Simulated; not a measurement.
# Mo4Ba2, PBE with spin-orbit coupling: a self-consistent calculation at fixed positions

Program: an electronic-structure code (development build), plane waves with its own PAW datasets. The cell is a known structure type with other elements put in, then strained and with its atoms displaced. It was generated, and needn't be a real material.

## Input

Lengths are in Å, energies in eV and positions fractional. Keys for the starting density, mixing and convergence are left out.

```yaml
crystal:
  lattice:
    - [0.025828, 4.171751, 4.23496]
    - [4.262592, 0.003995, 4.256793]
    - [4.270155, 4.201146, -0.003567]
  atoms:
    - { symbol: Mo, position: [0.650465, 0.618866, 0.660486] }
    - { symbol: Mo, position: [0.1106, 0.592843, 0.618022] }
    - { symbol: Mo, position: [0.630514, 0.559223, 0.21101] }
    - { symbol: Mo, position: [0.603494, 0.086618, 0.636878] }
    - { symbol: Ba, position: [0.022703, 0.002837, 0.979807] }
    - { symbol: Ba, position: [0.272469, 0.219338, 0.263429] }
kpoints:
  mp_grid: { grid: [4, 4, 4], shift: [0.0, 0.0, 0.0] }
magnetization:
  noncollinear: true
  spin_orbit: true
scf:
  occupations: { method: fermi_dirac }
hamiltonian:
  pseudopotentials: { kind: paw_fr }
  xc: pbe
basis:
  ecutwfc: 420
```

## Result

- Free energy: -31731.0166 eV per cell, -5288.5028 eV per atom (its zero depends on the PAW datasets)
- Energy extrapolated to zero smearing: -31730.8660 eV per cell
- Valence electrons: 76
- k-points at the start of the run: 36
- Spin: spinor wavefunctions, with every site's spin moment under 0.01 μB

Electrons near each atom are the smooth valence density's integral over a sphere (radii in Å: Mo 1.40, Ba 1.40). The spheres may overlap, only waves up to 11 Å⁻¹ are summed, and the values aren't ionic charges.

| Atom | Electrons |
|---|---|
| Mo 1 | 12.57 |
| Mo 2 | 12.51 |
| Mo 3 | 12.42 |
| Mo 4 | 12.52 |
| Ba 5 | 7.49 |
| Ba 6 | 7.49 |

Long-wave Fourier components of the smooth valence density, as its integral over the cell times exp(-iG·r), in electrons:

| h k l | d, Å | Re | Im |
|---|---|---|---|
| 0 0 1 | 4.898 | -12.8 | 8.77 |
| 1 1 1 | 4.892 | -2.17 | -15.3 |
| 0 1 0 | 4.886 | -10.4 | 5.42 |
| 1 0 0 | 4.853 | -8.77 | 9.32 |
| 0 1 1 | 4.253 | 0.21 | 0.27 |
| 1 1 0 | 4.248 | -4.28 | -1.51 |
| 1 0 1 | 4.184 | 1.12 | 0.17 |
| 1 2 1 | 3.012 | 6.93 | 4.74 |
| 1 0 -1 | 2.999 | 7.58 | -3.23 |
| 1 1 2 | 2.995 | 9.05 | 13.7 |
| 0 1 -1 | 2.990 | 9.93 | -5.01 |
| 2 1 1 | 2.972 | 7.39 | 1.23 |
| 1 -1 0 | 2.971 | 5.71 | -4.64 |
| 1 2 2 | 2.568 | 7.06 | -14.7 |

This state isn't known to be the ground state.
